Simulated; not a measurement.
# ThC2, PBE: a self-consistent calculation at fixed positions

Program: an electronic-structure code (development build), plane waves with its own PAW datasets. The cell is a known structure type with other elements put in, at an estimated volume. It was generated, and needn't be a real material.

## Input

Lengths are in Å, energies in eV and positions fractional. Keys for the starting density, mixing and convergence are left out.

```yaml
crystal:
  lattice:
    - [0.0, 3.760079, 0.0]
    - [3.760079, 0.0, 0.0]
    - [1.88004, 1.88004, -3.173246]
  atoms:
    - { symbol: Th, position: [0.0, 0.0, 0.0] }
    - { symbol: C, position: [0.3957, 0.3957, 0.2086] }
    - { symbol: C, position: [0.6043, 0.6043, 0.7914] }
kpoints:
  mp_grid: { grid: [6, 6, 6], shift: [0.0, 0.0, 0.5] }
magnetization:
  spin_polarized: false
scf:
  occupations: { method: fermi_dirac }
  lower_state_search: "off"
hamiltonian:
  pseudopotentials: { kind: paw }
  xc: pbe
basis:
  ecutwfc: 420
```

## Result

- Free energy: -13736.2294 eV per cell, -4578.7431 eV per atom (its zero depends on the PAW datasets)
- Energy extrapolated to zero smearing: -13736.2025 eV per cell
- Valence electrons: 20
- k-points at the start of the run: 28
- Spin: not polarised

Electrons near each atom are the smooth valence density's integral over a sphere (radii in Å: Th 1.40, C 1.06). The spheres may overlap, only waves up to 11 Å⁻¹ are summed, and the values aren't ionic charges.

| Atom | Electrons |
|---|---|
| Th 1 | 8.63 |
| C 2 | 4.26 |
| C 3 | 4.26 |

Long-wave Fourier components of the smooth valence density, as the integral over the cell of the density times exp(-iG·r), in electrons:

| h k l | d, Å | Re | Im |
|---|---|---|---|
| 1 0 0 | 3.235 | 0.41 | 0.00 |
| 0 1 0 | 3.235 | 0.41 | 0.00 |
| 0 1 1 | 3.235 | 0.41 | 0.00 |
| 1 0 1 | 3.235 | 0.41 | 0.00 |
| 0 0 1 | 3.173 | 5.30 | 0.00 |
| 1 -1 0 | 2.659 | 7.12 | 0.00 |
| 1 1 1 | 2.659 | 7.12 | 0.00 |
| 1 -1 -1 | 2.038 | 1.80 | 0.00 |
| 1 1 0 | 2.038 | 1.80 | 0.00 |
| 1 1 2 | 2.038 | 1.80 | 0.00 |
| 1 -1 1 | 2.038 | 1.80 | 0.00 |
| 0 2 1 | 1.880 | 2.83 | 0.00 |
| 2 0 1 | 1.880 | 2.83 | 0.00 |
| 0 1 2 | 1.844 | 1.35 | 0.00 |

This state isn't known to be the ground state.
